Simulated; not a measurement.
# Hg2I4, PBE: a self-consistent calculation at fixed positions

Program: an electronic-structure code (development build), plane waves with its own PAW datasets. The cell matches entry 9015723 of the Crystallography Open Database, at 1.009 times its volume per atom.

## Input

Lengths are in Å, energies in eV and positions fractional. Keys for the starting density, mixing and convergence are left out.

```yaml
crystal:
  lattice:
    - [4.37277334, 0.0, 0.0]
    - [0.0, 4.37277334, 0.0]
    - [0.0, 0.0, 12.37314329]
  atoms:
    - { symbol: Hg, position: [0.25, 0.75, 0.25], spin: 0.1667 }
    - { symbol: Hg, position: [0.75, 0.25, 0.75], spin: 0.1667 }
    - { symbol: I, position: [0.25, 0.25, 0.3909], spin: 0.1667 }
    - { symbol: I, position: [0.25, 0.25, 0.8909], spin: 0.1667 }
    - { symbol: I, position: [0.75, 0.75, 0.6091], spin: 0.1667 }
    - { symbol: I, position: [0.75, 0.75, 0.1091], spin: 0.1667 }
kpoints:
  mp_grid: { grid: [4, 4, 2], shift: [0.5, 0.5, 0.0] }
magnetization:
  spin_polarized: true
scf:
  occupations: { method: fermi_dirac, width: 0.0609 }
hamiltonian:
  pseudopotentials: { kind: paw }
  xc: pbe
basis:
  ecutwfc: 420
total_charge: -1.0
```

## Result

- Free energy: -57672.3713 eV per cell, -9612.0619 eV per atom (its zero depends on the PAW datasets)
- Energy extrapolated to zero smearing: -57672.3367 eV per cell
- Valence electrons: 109
- k-points at the start of the run: 6
- Spin: collinear, with every site's spin moment under 0.01 μB

Electrons near each atom are the smooth valence density's integral over a sphere (radii in Å: Hg 1.40, I 1.40). The spheres may overlap, only waves up to 11 Å⁻¹ are summed, and the values aren't ionic charges.

| Atom | Electrons |
|---|---|
| Hg 1 | 18.68 |
| Hg 2 | 18.68 |
| I 3 | 15.15 |
| I 4 | 15.15 |
| I 5 | 15.15 |
| I 6 | 15.15 |

Long-wave Fourier components of the smooth valence density, as its integral over the cell times exp(-iG·r), in electrons:

| h k l | d, Å | Re | Im |
|---|---|---|---|
| 0 0 2 | 6.187 | -23.5 | 0.00 |
| 0 1 1 | 4.123 | 30.5 | 0.00 |
| 0 1 -1 | 4.123 | -30.5 | 0.00 |
| 1 0 1 | 4.123 | -30.5 | 0.00 |
| 1 0 -1 | 4.123 | 30.5 | 0.00 |
| 0 1 2 | 3.571 | 45.4 | 0.00 |
| 0 1 -2 | 3.571 | -45.4 | 0.00 |
| 1 0 2 | 3.571 | 45.4 | 0.00 |
| 1 0 -2 | 3.571 | -45.4 | 0.00 |
| 0 0 4 | 3.093 | -12.7 | 0.00 |
| 1 1 0 | 3.092 | -15.8 | 0.00 |
| 1 -1 0 | 3.092 | 15.8 | 0.00 |
| 0 1 3 | 3.000 | -25.1 | 0.00 |
| 0 1 -3 | 3.000 | 25.1 | 0.00 |

This state isn't known to be the ground state.
